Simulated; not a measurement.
# Au2Se8Cu2, PBE: a self-consistent calculation at fixed positions

Program: an electronic-structure code (development build), plane waves with its own PAW datasets. The cell is strained, with displaced atoms. It was generated, and needn't be a real material.

## Input

Lengths are in Å, energies in eV and positions fractional. Keys for the starting density, mixing and convergence are left out.

```yaml
crystal:
  lattice:
    - [4.377887, 0.032583, 0.063777]
    - [0.056193, 7.734942, 0.025278]
    - [-0.357545, 0.023895, 7.950889]
  atoms:
    - { symbol: Au, position: [0.501844, 0.004557, 0.000411] }
    - { symbol: Au, position: [0.496811, 0.50805, 0.995909] }
    - { symbol: Se, position: [0.064226, 0.247973, 0.643785] }
    - { symbol: Se, position: [0.924907, 0.745794, 0.364936] }
    - { symbol: Se, position: [0.417616, 0.008768, 0.699346] }
    - { symbol: Se, position: [0.591895, 0.493885, 0.305497] }
    - { symbol: Se, position: [0.573501, 0.997957, 0.303177] }
    - { symbol: Se, position: [0.414042, 0.498599, 0.697578] }
    - { symbol: Cu, position: [0.976566, 0.247013, 0.345255] }
    - { symbol: Cu, position: [0.025613, 0.746729, 0.657698] }
    - { symbol: Se, position: [0.158869, 0.247476, 0.069784] }
    - { symbol: Se, position: [0.865777, 0.748608, 0.935578] }
kpoints:
  mp_grid: { grid: [4, 3, 3], shift: [0.0, 0.5, 0.0] }
magnetization:
  spin_polarized: false
scf:
  occupations: { method: fermi_dirac }
  lower_state_search: "off"
hamiltonian:
  pseudopotentials: { kind: paw }
  xc: pbe
basis:
  ecutwfc: 420
```

## Result

- Free energy: -83302.3353 eV per cell, -6941.8613 eV per atom (its zero depends on the PAW datasets)
- Energy extrapolated to zero smearing: -83302.3202 eV per cell
- Valence electrons: 204
- k-points at the start of the run: 19
- Spin: not polarised

Electrons near each atom are the smooth valence density's integral over a sphere (radii in Å: Au 1.40, Se 1.40, Cu 1.40). The spheres may overlap, only waves up to 11 Å⁻¹ are summed, and the values aren't ionic charges.

| Atom | Electrons |
|---|---|
| Au 1 | 18.02 |
| Au 2 | 17.98 |
| Se 3 | 14.93 |
| Se 4 | 14.93 |
| Se 5 | 15.03 |
| Se 6 | 14.99 |
| Se 7 | 15.01 |
| Se 8 | 15.03 |
| Cu 9 | 18.53 |
| Cu 10 | 18.55 |
| Se 11 | 15.05 |
| Se 12 | 15.01 |

Long-wave Fourier components of the smooth valence density, as its integral over the cell times exp(-iG·r), in electrons:

| h k l | d, Å | Re | Im |
|---|---|---|---|
| 0 0 1 | 7.955 | 3.61 | 0.82 |
| 0 1 0 | 7.734 | -0.13 | -0.94 |
| 0 1 1 | 5.563 | -17.8 | -0.17 |
| 0 1 -1 | 5.528 | 19.0 | 1.43 |
| 1 0 0 | 4.376 | -2.76 | -0.98 |
| 0 0 2 | 3.978 | -11.3 | 1.27 |
| 1 0 -1 | 3.884 | -59.6 | -2.62 |
| 0 2 0 | 3.867 | -4.33 | -4.93 |
| 1 1 0 | 3.833 | -26.2 | 0.88 |
| 1 0 1 | 3.786 | -4.55 | -0.97 |
| 1 -1 0 | 3.784 | 24.1 | -2.67 |
| 0 1 2 | 3.546 | -12.8 | 1.56 |
| 0 1 -2 | 3.528 | 12.2 | 3.36 |
| 0 2 1 | 3.487 | 23.3 | -1.20 |

This state isn't known to be the ground state.
